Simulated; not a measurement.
# Na2Ir2F6, PBE0: a self-consistent calculation at fixed positions

Program: an electronic-structure code (development build), plane waves with its own PAW datasets. The cell is a known structure type with other elements put in, at an estimated volume. It was generated, and needn't be a real material.

## Input

Lengths are in Å, energies in eV and positions fractional. Keys for the starting density, mixing and convergence are left out.

```yaml
crystal:
  lattice:
    - [3.170243, 0.0, 0.0]
    - [1.585121, -5.157225, 0.0]
    - [0.0, 0.0, -7.536013]
  atoms:
    - { symbol: Na, position: [0.7457, 0.5086, 0.75] }
    - { symbol: Na, position: [0.2543, 0.4914, 0.25] }
    - { symbol: Ir, position: [0.0, 0.0, 0.0] }
    - { symbol: Ir, position: [0.0, 0.0, 0.5] }
    - { symbol: F, position: [0.0842, 0.8316, 0.75] }
    - { symbol: F, position: [0.9158, 0.1684, 0.25] }
    - { symbol: F, position: [0.6278, 0.7444, 0.0563] }
    - { symbol: F, position: [0.3722, 0.2556, 0.5563] }
    - { symbol: F, position: [0.3722, 0.2556, 0.9437] }
    - { symbol: F, position: [0.6278, 0.7444, 0.4437] }
kpoints:
  mp_grid: { grid: [4, 2, 2], shift: [0, 0, 0] }
magnetization:
  spin_polarized: false
scf:
  occupations: { method: fermi_dirac }
hamiltonian:
  pseudopotentials: { kind: paw }
  xc: pbe0
basis:
  ecutwfc: 420
```

## Result

The hybrid ran on the mesh above. Its free energy and density were then corrected to a 6×4×3 mesh, by adding the change that a PBE run showed between the two meshes.

- Free energy: -31687.0377 eV per cell, -3168.7038 eV per atom (its zero depends on the PAW datasets)
- Valence electrons: 94
- k-points at the start of the run: 12
- Spin: not polarised

Electrons near each atom are the smooth valence density's integral over a sphere (radii in Å: Na 1.40, Ir 1.40, F 0.96). The spheres may overlap, only waves up to 11 Å⁻¹ are summed, and the values aren't ionic charges.

| Atom | Electrons |
|---|---|
| Na 1 | 8.31 |
| Na 2 | 8.31 |
| Ir 3 | 15.99 |
| Ir 4 | 15.99 |
| F 5 | 6.79 |
| F 6 | 6.79 |
| F 7 | 6.75 |
| F 8 | 6.75 |
| F 9 | 6.75 |
| F 10 | 6.75 |

Long-wave Fourier components of the smooth valence density, as its integral over the cell times exp(-iG·r), in electrons:

| h k l | d, Å | Re | Im |
|---|---|---|---|
| 0 1 0 | 5.157 | 17.6 | 0.00 |
| 0 1 1 | 4.256 | -3.05 | 0.00 |
| 0 1 -1 | 4.256 | 3.05 | 0.00 |
| 0 0 2 | 3.768 | 15.4 | 0.00 |
| 0 1 2 | 3.042 | 27.4 | 0.00 |
| 0 1 -2 | 3.042 | 27.4 | 0.00 |
| 1 0 0 | 3.030 | 14.0 | 0.00 |
| 1 1 0 | 3.030 | 14.0 | 0.00 |
| 1 0 1 | 2.812 | -2.38 | 0.00 |
| 1 0 -1 | 2.812 | 2.38 | 0.00 |
| 1 1 1 | 2.812 | 2.37 | 0.00 |
| 1 1 -1 | 2.812 | -2.37 | 0.00 |
| 0 2 0 | 2.579 | 4.25 | 0.00 |
| 0 2 1 | 2.440 | -7.28 | 0.00 |

This state isn't known to be the ground state.
